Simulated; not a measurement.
# InCe3, a composed functional: a self-consistent calculation at fixed positions

Program: an electronic-structure code (development build), plane waves with its own PAW datasets. The cell is a known structure type with other elements put in, at an estimated volume. It was generated, and needn't be a real material.

## Input

Lengths are in Å, energies in eV and positions fractional. Keys for the starting density, mixing and convergence are left out.

```yaml
crystal:
  lattice:
    - [5.00064217, 0.0, 0.0]
    - [0.0, 5.00064217, 0.0]
    - [0.0, 0.0, 5.00064217]
  atoms:
    - { symbol: In, position: [0.0, 0.0, 0.0] }
    - { symbol: Ce, position: [0.0, 0.5, 0.5], spin: 1.0 }
    - { symbol: Ce, position: [0.5, 0.0, 0.5], spin: 1.0 }
    - { symbol: Ce, position: [0.5, 0.5, 0.0], spin: 1.0 }
kpoints:
  mp_grid: { grid: [4, 4, 4], shift: [0, 0, 0] }
magnetization:
  spin_polarized: true
scf:
  occupations: { method: gaussian, width: 0.2551 }
hamiltonian:
  pseudopotentials: { kind: paw }
  xc:
    exchange: pbe
    correlation: pbe
    exx: [{ coeff: 0.234, omega: 1.121 }, { coeff: 0.094 }]
basis:
  ecutwfc: 420
```

## Result

- Free energy: -25336.4721 eV per cell, -6334.1180 eV per atom (its zero depends on the PAW datasets)
- Energy extrapolated to zero smearing: -25336.4316 eV per cell
- Valence electrons: 49
- k-points at the start of the run: 10
- Spin: collinear
- Total spin moment of the cell: about 4.7 μB

Electrons near each atom are the smooth valence density's integral over a sphere (radii in Å: In 1.40, Ce 1.40). The spheres may overlap, only waves up to 11 Å⁻¹ are summed, and the values aren't ionic charges. The spin moments are the program's own, from other spheres that don't overlap.

| Atom | Electrons | Spin moment, μB |
|---|---|---|
| In 1 | 11.50 | -0.03 |
| Ce 2 | 9.38 | 1.35 |
| Ce 3 | 9.38 | 1.35 |
| Ce 4 | 9.38 | 1.35 |

Long-wave Fourier components of the smooth valence density, as its integral over the cell times exp(-iG·r), in electrons:

| h k l | d, Å | Re | Im |
|---|---|---|---|
| 0 0 1 | 5.001 | 2.31 | 0.00 |
| 0 1 0 | 5.001 | 2.31 | 0.00 |
| 1 0 0 | 5.001 | 2.31 | 0.00 |
| 0 1 1 | 3.536 | 2.90 | 0.00 |
| 0 1 -1 | 3.536 | 2.90 | 0.00 |
| 1 0 1 | 3.536 | 2.90 | 0.00 |
| 1 0 -1 | 3.536 | 2.90 | 0.00 |
| 1 1 0 | 3.536 | 2.90 | 0.00 |
| 1 -1 0 | 3.536 | 2.90 | 0.00 |
| 1 1 1 | 2.887 | 20.0 | 0.00 |
| 1 1 -1 | 2.887 | 20.0 | 0.00 |
| 1 -1 1 | 2.887 | 20.0 | 0.00 |
| 1 -1 -1 | 2.887 | 20.0 | 0.00 |
| 0 0 2 | 2.500 | 15.8 | 0.00 |

This state isn't known to be the ground state. An open f shell has many self-consistent states, and a run often ends in a higher one.
